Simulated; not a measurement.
# Sr2Si2N2, r2SCAN50: a self-consistent calculation at fixed positions

Program: an electronic-structure code (development build), plane waves with its own PAW datasets. The system is an isolated atom, molecule or cluster in a periodic box.

## Input

Lengths are in Å, energies in eV and positions fractional. Keys for the starting density, mixing and convergence are left out.

```yaml
crystal:
  lattice:
    - [16.30985, 0.0, 0.0]
    - [0.0, 16.30985, 0.0]
    - [0.0, 0.0, 16.30985]
  atoms:
    - { symbol: Sr, position: [0.464181771, 0.347180567, 0.471476069] }
    - { symbol: Sr, position: [0.395981455, 0.508226821, 0.628356122] }
    - { symbol: Si, position: [0.535457086, 0.605339571, 0.505522178] }
    - { symbol: "N", position: [0.5, 0.5, 0.5] }
    - { symbol: Si, position: [0.597330197, 0.476702005, 0.547628784] }
    - { symbol: "N", position: [0.632787283, 0.582041576, 0.553150962] }
kpoints:
  mp_grid: { grid: [1, 1, 1], shift: [0, 0, 0] }
magnetization:
  spin_polarized: false
scf:
  occupations: { method: fermi_dirac, width: 0.0185 }
hamiltonian:
  pseudopotentials: { kind: paw }
  xc: r2scan50
basis:
  ecutwfc: 500
```

## Result

- Free energy: -9150.8551 eV per cell, -1525.1425 eV per atom (its zero depends on the PAW datasets)
- Valence electrons: 38
- k-points at the start of the run: 1
- Spin: not polarised

Electrons near each atom are the smooth valence density's integral over a sphere (radii in Å: Sr 1.40, Si 1.40, N 1.02). The spheres may overlap, only waves up to 11 Å⁻¹ are summed, and the values aren't ionic charges.

| Atom | Electrons |
|---|---|
| Sr 1 | 7.91 |
| Sr 2 | 7.89 |
| Si 3 | 3.91 |
| N 4 | 5.05 |
| Si 5 | 3.95 |
| N 6 | 4.88 |

Long-wave Fourier components of the smooth valence density, as its integral over the cell times exp(-iG·r), in electrons:

| h k l | d, Å | Re | Im |
|---|---|---|---|
| 0 0 1 | 16.310 | -33.4 | 8.21 |
| 0 1 0 | 16.310 | -31.2 | -2.78 |
| 1 0 0 | 16.310 | -32.0 | -0.80 |
| 0 1 1 | 11.533 | 25.0 | -5.44 |
| 0 1 -1 | 11.533 | 29.3 | 11.0 |
| 1 0 1 | 11.533 | 30.0 | -6.45 |
| 1 0 -1 | 11.533 | 26.8 | 5.22 |
| 1 1 0 | 11.533 | 22.4 | 3.82 |
| 1 -1 0 | 11.533 | 29.6 | -2.75 |
| 1 1 1 | 9.416 | -19.4 | 3.37 |
| 1 1 -1 | 9.416 | -19.4 | -8.20 |
| 1 -1 1 | 9.416 | -29.9 | 10.2 |
| 1 -1 -1 | 9.416 | -22.7 | -2.17 |
| 0 0 2 | 8.155 | 22.8 | -11.1 |

This state isn't known to be the ground state.
